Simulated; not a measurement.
# Rh2Mn2Ga5Ru5, a composed functional: a self-consistent calculation at fixed positions

Program: an electronic-structure code (development build), plane waves with its own PAW datasets. The cell is a stack of two films. It was generated, and needn't be a real material.

## Input

Lengths are in Å, energies in eV and positions fractional. Keys for the starting density, mixing and convergence are left out.

```yaml
crystal:
  lattice:
    - [3.060421, -0.003176, -0.022426]
    - [-0.003176, 3.009538, 0.003046]
    - [-0.162549, 0.022077, 21.999802]
  atoms:
    - { symbol: Rh, position: [0.993559, 0.198809, 0.105679], spin: 1.0 }
    - { symbol: Rh, position: [0.961378, 0.196947, 0.247571], spin: 1.0 }
    - { symbol: Mn, position: [0.503775, 0.70163, 0.036058], spin: 4.5 }
    - { symbol: Mn, position: [0.445291, 0.726186, 0.180302], spin: 4.5 }
    - { symbol: Ga, position: [0.722769, 0.743502, 0.339789] }
    - { symbol: Ga, position: [0.682392, 0.765115, 0.477203] }
    - { symbol: Ga, position: [0.675318, 0.760093, 0.614659] }
    - { symbol: Ga, position: [0.73365, 0.773966, 0.747903] }
    - { symbol: Ga, position: [0.667849, 0.792887, 0.876019] }
    - { symbol: Ru, position: [0.207156, 0.260883, 0.410265], spin: 2.0 }
    - { symbol: Ru, position: [0.180739, 0.260576, 0.54974], spin: 2.0 }
    - { symbol: Ru, position: [0.182454, 0.276867, 0.676947], spin: 2.0 }
    - { symbol: Ru, position: [0.176677, 0.299561, 0.821545], spin: 2.0 }
    - { symbol: Ru, position: [0.188078, 0.294447, 0.949695], spin: 2.0 }
kpoints:
  mp_grid: { grid: [6, 6, 1], shift: [0.5, 0.0, 0.5] }
magnetization:
  spin_polarized: true
scf:
  occupations: { method: gaussian, width: 0.1047 }
hamiltonian:
  pseudopotentials: { kind: paw }
  xc:
    exchange: { pbe: { weight: 1.0, kappa: 0.826, mu: 0.1384 } }
    correlation: pbesol
basis:
  ecutwfc: 420
```

## Result

- Free energy: -68344.4248 eV per cell, -4881.7446 eV per atom (its zero depends on the PAW datasets)
- Energy extrapolated to zero smearing: -68344.3923 eV per cell
- Valence electrons: 209
- k-points at the start of the run: 18
- Spin: collinear

Electrons near each atom are the smooth valence density's integral over a sphere (radii in Å: Rh 1.40, Mn 1.40, Ga 1.40, Ru 1.40). The spheres may overlap, only waves up to 11 Å⁻¹ are summed, and the values aren't ionic charges. The spin moments are the program's own, from other spheres that don't overlap.

| Atom | Electrons | Spin moment, μB |
|---|---|---|
| Rh 1 | 16.26 | 0.44 |
| Rh 2 | 16.20 | 0.18 |
| Mn 3 | 14.38 | 3.30 |
| Mn 4 | 14.45 | 3.42 |
| Ga 5 | 12.19 | 0.00 |
| Ga 6 | 12.42 | 0.00 |
| Ga 7 | 12.66 | 0.00 |
| Ga 8 | 12.36 | 0.00 |
| Ga 9 | 12.71 | 0.01 |
| Ru 10 | 15.31 | -0.02 |
| Ru 11 | 15.34 | -0.05 |
| Ru 12 | 15.43 | -0.04 |
| Ru 13 | 15.50 | -0.12 |
| Ru 14 | 15.06 | -0.45 |

Long-wave Fourier components of the smooth valence density, as its integral over the cell times exp(-iG·r), in electrons:

| h k l | d, Å | Re | Im |
|---|---|---|---|
| 0 0 1 | 21.998 | 0.45 | 3.47 |
| 0 0 2 | 10.999 | -0.23 | -5.44 |
| 0 0 3 | 7.333 | -8.21 | -0.58 |
| 0 0 4 | 5.500 | -8.14 | 2.46 |
| 0 0 5 | 4.400 | 4.72 | -8.60 |
| 0 0 6 | 3.666 | -3.29 | -7.44 |
| 0 0 7 | 3.143 | -4.31 | 5.41 |
| 1 0 0 | 3.060 | 5.07 | -2.92 |
| 1 0 -1 | 3.037 | -8.62 | -4.23 |
| 1 0 1 | 3.025 | 1.14 | -8.81 |
| 0 1 0 | 3.010 | -1.48 | -2.60 |
| 0 1 1 | 2.983 | -1.78 | -4.60 |
| 0 1 -1 | 2.981 | -2.75 | 4.71 |
| 1 0 -2 | 2.959 | -7.34 | -12.0 |

This state isn't known to be the ground state.
